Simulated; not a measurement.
# O8SiB3Lu2La2, a composed functional: a self-consistent calculation at fixed positions

Program: an electronic-structure code (development build), plane waves with its own PAW datasets. The cell is a crystal's, with a point defect. It was generated, and needn't be a real material.

## Input

Lengths are in Å, energies in eV and positions fractional. Keys for the starting density, mixing and convergence are left out.

```yaml
crystal:
  lattice:
    - [4.464377, 0.030167, 0.004038]
    - [2.189159, 6.480172, -0.005885]
    - [0.130789, 1.171711, 8.135189]
  atoms:
    - { symbol: O, position: [0.520646, 0.63778, 0.174528] }
    - { symbol: O, position: [0.467369, 0.36963, 0.807685] }
    - { symbol: Si, position: [0.428638, 0.432518, 0.189987] }
    - { symbol: B, position: [0.578189, 0.556217, 0.806531] }
    - { symbol: O, position: [0.633223, 0.23654, 0.217148] }
    - { symbol: O, position: [0.359226, 0.762372, 0.792424] }
    - { symbol: B, position: [0.83339, 0.648965, 0.147255] }
    - { symbol: B, position: [0.165238, 0.347688, 0.854306] }
    - { symbol: O, position: [0.091752, 0.481682, 0.167358] }
    - { symbol: O, position: [0.907042, 0.533909, 0.826496] }
    - { symbol: O, position: [0.842028, 0.852687, 0.08628] }
    - { symbol: O, position: [0.164032, 0.159487, 0.916535] }
    - { symbol: Lu, position: [0.844646, 0.812898, 0.450537] }
    - { symbol: Lu, position: [0.154714, 0.208617, 0.532776] }
    - { symbol: La, position: [0.194516, 0.03607, 0.21501] }
    - { symbol: La, position: [0.766034, 0.95899, 0.782568] }
kpoints:
  mp_grid: { grid: [4, 3, 3], shift: [0.0, 0.0, 0.5] }
magnetization:
  spin_polarized: false
scf:
  occupations: { method: fermi_dirac }
  lower_state_search: "off"
hamiltonian:
  pseudopotentials: { kind: paw }
  xc: { exchange: r2scan, correlation: pbe }
basis:
  ecutwfc: 500
```

## Result

- Free energy: -47673.3370 eV per cell, -2979.5836 eV per atom (its zero depends on the PAW datasets)
- Energy extrapolated to zero smearing: -47673.1962 eV per cell
- Valence electrons: 133
- k-points at the start of the run: 19
- Spin: not polarised

Electrons near each atom are the smooth valence density's integral over a sphere (radii in Å: O 0.95, Si 1.40, B 1.15, Lu 1.40, La 1.40). The spheres may overlap, only waves up to 11 Å⁻¹ are summed, and the values aren't ionic charges.

| Atom | Electrons |
|---|---|
| O 1 | 6.05 |
| O 2 | 5.94 |
| Si 3 | 8.99 |
| B 4 | 4.39 |
| O 5 | 6.10 |
| O 6 | 5.83 |
| B 7 | 5.12 |
| B 8 | 5.21 |
| O 9 | 6.25 |
| O 10 | 6.02 |
| O 11 | 5.85 |
| O 12 | 5.94 |
| Lu 13 | 22.92 |
| Lu 14 | 22.91 |
| La 15 | 8.35 |
| La 16 | 8.25 |

Long-wave Fourier components of the smooth valence density, as its integral over the cell times exp(-iG·r), in electrons:

| h k l | d, Å | Re | Im |
|---|---|---|---|
| 0 0 1 | 8.136 | -13.4 | -2.79 |
| 0 1 0 | 6.400 | 12.4 | -0.61 |
| 0 1 1 | 5.416 | -8.37 | 0.36 |
| 0 1 -1 | 4.717 | -23.0 | 3.91 |
| 1 0 0 | 4.218 | 20.9 | -0.41 |
| 1 1 0 | 4.212 | -26.0 | 2.67 |
| 0 0 2 | 4.068 | 3.76 | 3.06 |
| 1 1 1 | 3.841 | 23.8 | -2.55 |
| 1 0 -1 | 3.791 | -24.1 | 2.30 |
| 1 0 1 | 3.700 | -9.99 | -2.46 |
| 0 1 2 | 3.676 | 5.34 | -0.09 |
| 1 1 -1 | 3.647 | 10.1 | -0.20 |
| 0 1 -2 | 3.233 | 25.0 | -4.52 |
| 0 2 0 | 3.200 | -23.9 | 3.41 |

This state isn't known to be the ground state.
